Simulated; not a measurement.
# GeAg2S4Ba, PBE: a self-consistent calculation at fixed positions

Program: an electronic-structure code (development build), plane waves with its own PAW datasets. The cell is strained, with displaced atoms. It was generated, and needn't be a real material.

## Input

Lengths are in Å, energies in eV and positions fractional. Keys for the starting density, mixing and convergence are left out.

```yaml
crystal:
  lattice:
    - [-3.332554, 3.222837, 3.746004]
    - [3.425069, -3.427262, 3.998905]
    - [3.486368, 3.581077, -3.920111]
  atoms:
    - { symbol: Ge, position: [0.478249, 0.485371, 0.008881] }
    - { symbol: Ag, position: [0.762115, 0.252296, 0.502437] }
    - { symbol: Ag, position: [0.217677, 0.721676, 0.490975] }
    - { symbol: S, position: [0.530316, 0.523121, 0.393907] }
    - { symbol: S, position: [0.473956, 0.842642, 0.016342] }
    - { symbol: S, position: [0.13635, 0.123114, 0.595488] }
    - { symbol: S, position: [0.87324, 0.476647, 0.020527] }
    - { symbol: Ba, position: [0.998404, 0.004378, 0.002199] }
kpoints:
  mp_grid: { grid: [4, 4, 4], shift: [0.5, 0.5, 0.5] }
magnetization:
  spin_polarized: false
scf:
  occupations: { method: fermi_dirac }
  lower_state_search: "off"
hamiltonian:
  pseudopotentials: { kind: paw }
  xc: pbe
basis:
  ecutwfc: 420
```

## Result

- Free energy: -29039.6753 eV per cell, -3629.9594 eV per atom (its zero depends on the PAW datasets)
- Energy extrapolated to zero smearing: -29039.6739 eV per cell
- Valence electrons: 86
- k-points at the start of the run: 32
- Spin: not polarised

Electrons near each atom are the smooth valence density's integral over a sphere (radii in Å: Ge 1.40, Ag 1.40, S 1.32, Ba 1.40). The spheres may overlap, only waves up to 11 Å⁻¹ are summed, and the values aren't ionic charges.

| Atom | Electrons |
|---|---|
| Ge 1 | 13.17 |
| Ag 2 | 18.04 |
| Ag 3 | 18.08 |
| S 4 | 5.39 |
| S 5 | 5.38 |
| S 6 | 5.37 |
| S 7 | 5.39 |
| Ba 8 | 7.37 |

Long-wave Fourier components of the smooth valence density, as the integral over the cell of the density times exp(-iG·r), in electrons:

| h k l | d, Å | Re | Im |
|---|---|---|---|
| 0 1 -1 | 5.243 | -6.92 | -1.42 |
| 0 1 0 | 5.216 | -11.7 | -0.91 |
| 1 0 -1 | 5.088 | -11.6 | -2.08 |
| 1 0 0 | 4.975 | -3.54 | -1.30 |
| 0 0 1 | 4.957 | -12.4 | -2.69 |
| 1 -1 0 | 4.735 | -11.8 | 1.33 |
| 1 1 -1 | 3.868 | -19.9 | -1.12 |
| 1 -1 -1 | 3.452 | 32.1 | 0.54 |
| 1 -1 1 | 3.396 | 32.0 | 1.16 |
| 1 1 -2 | 3.080 | 38.6 | -3.29 |
| 0 2 -1 | 3.078 | 36.1 | 13.8 |
| 1 1 0 | 3.019 | 36.9 | -2.48 |
| 2 0 -1 | 2.919 | 35.6 | 13.6 |
| 0 1 -2 | 2.918 | -5.88 | 3.13 |

This state isn't known to be the ground state.
